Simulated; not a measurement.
# H8I8, r2SCAN: a self-consistent calculation at fixed positions

Program: an electronic-structure code (development build), plane waves with its own PAW datasets. The cell is a slab in vacuum. It was generated, and needn't be a real material.

## Input

Lengths are in Å, energies in eV and positions fractional. Keys for the starting density, mixing and convergence are left out.

```yaml
crystal:
  lattice:
    - [8.365157, 0.0, 0.0]
    - [-3.84621, 14.178843, 0.0]
    - [0.0, 0.0, 14.531947]
  atoms:
    - { symbol: H, position: [0.094398, 0.2611, 0.114156] }
    - { symbol: H, position: [0.361033, 0.875054, 0.06416] }
    - { symbol: H, position: [0.613258, 0.175965, 0.14233] }
    - { symbol: H, position: [0.353247, 0.593126, 0.20674] }
    - { symbol: H, position: [0.215186, 0.082127, 0.213549] }
    - { symbol: H, position: [0.641848, 0.753477, 0.114765] }
    - { symbol: H, position: [0.502821, 0.371201, 0.046666] }
    - { symbol: H, position: [0.066365, 0.690122, 0.158397] }
    - { symbol: I, position: [0.152731, 0.351795, 0.065064] }
    - { symbol: I, position: [0.184072, 0.884711, 0.073452] }
    - { symbol: I, position: [0.559758, 0.095177, 0.213046] }
    - { symbol: I, position: [0.553359, 0.594788, 0.209206] }
    - { symbol: I, position: [0.039528, 0.077946, 0.217571] }
    - { symbol: I, position: [0.710407, 0.878945, 0.050662] }
    - { symbol: I, position: [0.691009, 0.372014, 0.047806] }
    - { symbol: I, position: [0.026458, 0.592302, 0.214297] }
kpoints:
  mp_grid: { grid: [3, 2, 1], shift: [0.0, 0.5, 0.0] }
magnetization:
  spin_polarized: false
scf:
  occupations: { method: fermi_dirac, width: 0.0116 }
  lower_state_search: "off"
hamiltonian:
  pseudopotentials: { kind: paw }
  xc: r2scan
basis:
  ecutwfc: 500
```

## Result

- Free energy: -60349.5940 eV per cell, -3771.8496 eV per atom (its zero depends on the PAW datasets)
- Energy extrapolated to zero smearing: -60349.5940 eV per cell
- Valence electrons: 144
- k-points at the start of the run: 3
- Spin: not polarised

Electrons near each atom are the smooth valence density's integral over a sphere (radii in Å: H 0.66, I 1.40). The spheres may overlap, only waves up to 11 Å⁻¹ are summed, and the values aren't ionic charges.

| Atom | Electrons |
|---|---|
| H 1 | 0.77 |
| H 2 | 0.72 |
| H 3 | 0.71 |
| H 4 | 0.62 |
| H 5 | 0.79 |
| H 6 | 0.47 |
| H 7 | 0.69 |
| H 8 | 0.65 |
| I 9 | 15.29 |
| I 10 | 15.24 |
| I 11 | 15.23 |
| I 12 | 15.11 |
| I 13 | 15.31 |
| I 14 | 15.00 |
| I 15 | 15.20 |
| I 16 | 15.17 |

Long-wave Fourier components of the smooth valence density, as the integral over the cell of the density times exp(-iG·r), in electrons:

| h k l | d, Å | Re | Im |
|---|---|---|---|
| 0 0 1 | 14.532 | 81.5 | -93.8 |
| 0 1 0 | 14.179 | 3.93 | -1.47 |
| 0 1 1 | 10.149 | 2.91 | -5.13 |
| 0 1 -1 | 10.149 | 1.08 | 0.71 |
| 1 0 0 | 8.073 | 5.51 | 5.26 |
| 1 -1 0 | 7.970 | 2.12 | -2.83 |
| 0 0 2 | 7.266 | -10.7 | -73.6 |
| 0 2 0 | 7.089 | 21.2 | 4.39 |
| 1 0 1 | 7.057 | 3.06 | -0.02 |
| 1 0 -1 | 7.057 | 2.46 | 8.53 |
| 1 -1 1 | 6.988 | -1.15 | -2.07 |
| 1 -1 -1 | 6.988 | 3.71 | 0.09 |
| 0 1 2 | 6.466 | -0.02 | -6.13 |
| 0 1 -2 | 6.466 | -0.85 | -1.31 |

This state isn't known to be the ground state.
